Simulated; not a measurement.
# BaAlGeH, HSE06: a self-consistent calculation at fixed positions

Program: an electronic-structure code (development build), plane waves with its own PAW datasets. The cell is strained, with displaced atoms. It was generated, and needn't be a real material.

## Input

Lengths are in Å, energies in eV and positions fractional. Keys for the starting density, mixing and convergence are left out.

```yaml
crystal:
  lattice:
    - [2.168674, 3.70414, -0.015114]
    - [-2.300278, 3.780122, -0.021846]
    - [0.008081, -0.025618, 5.147235]
  atoms:
    - { symbol: Ba, position: [0.062787, 0.002484, 0.05011] }
    - { symbol: Al, position: [0.659658, 0.655981, 0.550583] }
    - { symbol: Ge, position: [0.268398, 0.386333, 0.442321] }
    - { symbol: H, position: [0.640821, 0.645866, 0.83991] }
kpoints:
  mp_grid: { grid: [3, 3, 2], shift: [0, 0, 0] }
magnetization:
  spin_polarized: false
scf:
  occupations: { method: fermi_dirac }
hamiltonian:
  pseudopotentials: { kind: paw }
  xc: hse06
basis:
  ecutwfc: 420
```

## Result

The hybrid ran on the mesh above. Its free energy and density were then corrected to a 5×5×4 mesh, by adding the change that a PBE run showed between the two meshes.

- Free energy: -10805.4412 eV per cell, -2701.3603 eV per atom (its zero depends on the PAW datasets)
- Valence electrons: 28
- k-points at the start of the run: 10
- Spin: not polarised

Electrons near each atom are the smooth valence density's integral over a sphere (radii in Å: Ba 1.40, Al 1.40, Ge 1.40, H 0.66). The spheres may overlap, only waves up to 11 Å⁻¹ are summed, and the values aren't ionic charges.

| Atom | Electrons |
|---|---|
| Ba 1 | 7.40 |
| Al 2 | 2.36 |
| Ge 3 | 13.08 |
| H 4 | 0.76 |

Long-wave Fourier components of the smooth valence density, as its integral over the cell times exp(-iG·r), in electrons:

| h k l | d, Å | Re | Im |
|---|---|---|---|
| 0 0 1 | 5.147 | -6.27 | -5.08 |
| 0 1 0 | 3.895 | -4.55 | -5.80 |
| 1 0 0 | 3.778 | 2.11 | -11.3 |
| 1 1 0 | 3.740 | -2.39 | 5.41 |
| 0 1 -1 | 3.117 | 13.6 | 4.85 |
| 0 1 1 | 3.095 | 7.38 | 6.92 |
| 1 0 -1 | 3.050 | 8.71 | 8.84 |
| 1 0 1 | 3.042 | -0.41 | 6.62 |
| 1 1 -1 | 3.040 | 5.03 | -9.58 |
| 1 1 1 | 3.012 | 11.5 | -7.97 |
| 0 0 2 | 2.574 | 8.28 | 4.92 |
| 1 -1 0 | 2.233 | 7.87 | 4.77 |
| 1 2 0 | 2.210 | 9.49 | -2.36 |
| 0 1 -2 | 2.155 | -5.89 | 1.00 |

This state isn't known to be the ground state.
